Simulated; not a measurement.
# Pb2I2Sm2, a composed functional: a self-consistent calculation at fixed positions

Program: an electronic-structure code (development build), plane waves with its own PAW datasets. The cell is a known structure type with other elements put in, at an estimated volume. It was generated, and needn't be a real material.

## Input

Lengths are in Å, energies in eV and positions fractional. Keys for the starting density, mixing and convergence are left out.

```yaml
crystal:
  lattice:
    - [4.50553042, 0.0, 0.0]
    - [0.0, 4.50553042, 0.0]
    - [0.0, 0.0, 9.35683842]
  atoms:
    - { symbol: Pb, position: [0.25, 0.25, 0.16392] }
    - { symbol: Pb, position: [0.75, 0.75, 0.83608] }
    - { symbol: I, position: [0.25, 0.25, 0.66297] }
    - { symbol: I, position: [0.75, 0.75, 0.33703] }
    - { symbol: Sm, position: [0.75, 0.25, 0.0] }
    - { symbol: Sm, position: [0.25, 0.75, 0.0] }
kpoints:
  mp_grid: { grid: [4, 4, 2], shift: [0.0, 0.0, 0.0] }
magnetization:
  spin_polarized: false
scf:
  occupations: { method: fermi_dirac, width: 0.0161 }
  lower_state_search: "off"
hamiltonian:
  pseudopotentials: { kind: paw }
  xc: { exchange: { b88: 0.22, rpw86: 0.78 }, correlation: vwn5 }
basis:
  ecutwfc: 420
```

## Result

- Free energy: -56126.2172 eV per cell, -9354.3695 eV per atom (its zero depends on the PAW datasets)
- Energy extrapolated to zero smearing: -56126.2004 eV per cell
- Valence electrons: 94
- k-points at the start of the run: 12
- Spin: not polarised

Electrons near each atom are the smooth valence density's integral over a sphere (radii in Å: Pb 1.40, I 1.40, Sm 1.40). The spheres may overlap, only waves up to 11 Å⁻¹ are summed, and the values aren't ionic charges.

| Atom | Electrons |
|---|---|
| Pb 1 | 12.45 |
| Pb 2 | 12.45 |
| I 3 | 15.06 |
| I 4 | 15.06 |
| Sm 5 | 14.29 |
| Sm 6 | 14.29 |

Long-wave Fourier components of the smooth valence density, as its integral over the cell times exp(-iG·r), in electrons:

| h k l | d, Å | Re | Im |
|---|---|---|---|
| 0 0 1 | 9.357 | 26.2 | 0.00 |
| 0 0 2 | 4.678 | 2.06 | 0.00 |
| 0 1 1 | 4.059 | 4.86 | 0.00 |
| 0 1 -1 | 4.059 | -4.86 | 0.00 |
| 1 0 1 | 4.059 | 4.86 | 0.00 |
| 1 0 -1 | 4.059 | -4.86 | 0.00 |
| 0 1 2 | 3.245 | -33.6 | 0.00 |
| 0 1 -2 | 3.245 | 33.6 | 0.00 |
| 1 0 2 | 3.245 | -33.6 | 0.00 |
| 1 0 -2 | 3.245 | 33.6 | 0.00 |
| 1 1 0 | 3.186 | -18.8 | 0.00 |
| 1 -1 0 | 3.186 | 18.8 | 0.00 |
| 0 0 3 | 3.119 | 23.7 | 0.00 |
| 1 1 1 | 3.016 | 20.2 | 0.00 |

A later search on this cell and these settings reached a state 55 meV per atom lower, so the state above isn't the ground state.
